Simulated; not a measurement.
# Er2B6Mo, PBE: a self-consistent calculation at fixed positions

Program: an electronic-structure code (development build), plane waves with its own PAW datasets. The cell is a crystal's, with a point defect. It was generated, and needn't be a real material.

## Input

Lengths are in Å, energies in eV and positions fractional. Keys for the starting density, mixing and convergence are left out.

```yaml
crystal:
  lattice:
    - [6.983022, -0.018322, -0.079085]
    - [-0.008503, 3.181767, -0.013926]
    - [-1.177429, -0.02043, 5.392361]
  atoms:
    - { symbol: Er, position: [0.293719, 0.248252, 0.822155] }
    - { symbol: Er, position: [0.708457, 0.745895, 0.18378] }
    - { symbol: B, position: [0.995879, 0.239779, 0.41291] }
    - { symbol: B, position: [0.006074, 0.738157, 0.592171] }
    - { symbol: Mo, position: [0.222213, 0.757731, 0.310251] }
    - { symbol: B, position: [0.992912, 0.245705, 0.074057] }
    - { symbol: B, position: [0.006666, 0.748558, 0.912825] }
    - { symbol: B, position: [0.479986, 0.245035, 0.420594] }
    - { symbol: B, position: [0.521645, 0.758123, 0.584043] }
kpoints:
  mp_grid: { grid: [3, 6, 4], shift: [0.0, 0.5, 0.5] }
magnetization:
  spin_polarized: false
scf:
  occupations: { method: fermi_dirac }
  lower_state_search: "off"
hamiltonian:
  pseudopotentials: { kind: paw }
  xc: pbe
basis:
  ecutwfc: 420
```

## Result

- Free energy: -30064.7572 eV per cell, -3340.5286 eV per atom (its zero depends on the PAW datasets)
- Energy extrapolated to zero smearing: -30064.2282 eV per cell
- Valence electrons: 76
- k-points at the start of the run: 36
- Spin: not polarised

Electrons near each atom are the smooth valence density's integral over a sphere (radii in Å: Er 1.40, B 1.15, Mo 1.40). The spheres may overlap, only waves up to 11 Å⁻¹ are summed, and the values aren't ionic charges.

| Atom | Electrons |
|---|---|
| Er 1 | 20.16 |
| Er 2 | 20.09 |
| B 3 | 3.05 |
| B 4 | 2.98 |
| Mo 5 | 12.79 |
| B 6 | 3.05 |
| B 7 | 3.02 |
| B 8 | 2.91 |
| B 9 | 2.78 |

Long-wave Fourier components of the smooth valence density, as its integral over the cell times exp(-iG·r), in electrons:

| h k l | d, Å | Re | Im |
|---|---|---|---|
| 1 0 0 | 6.805 | -3.13 | -12.0 |
| 0 0 1 | 5.378 | 7.60 | -10.5 |
| 1 0 -1 | 4.773 | -22.5 | 5.07 |
| 1 0 1 | 3.823 | 19.4 | 1.40 |
| 2 0 0 | 3.403 | -25.4 | -2.54 |
| 2 0 -1 | 3.220 | 5.40 | -6.19 |
| 0 1 0 | 3.182 | 0.34 | 8.00 |
| 1 -1 0 | 2.890 | 20.1 | -2.26 |
| 1 1 0 | 2.874 | -20.1 | 0.56 |
| 0 1 -1 | 2.749 | -27.9 | -2.97 |
| 0 1 1 | 2.728 | 27.3 | -2.85 |
| 1 0 -2 | 2.718 | -20.0 | 3.37 |
| 0 0 2 | 2.689 | -19.0 | 5.28 |
| 1 1 -1 | 2.651 | -5.91 | 5.60 |

This state isn't known to be the ground state.
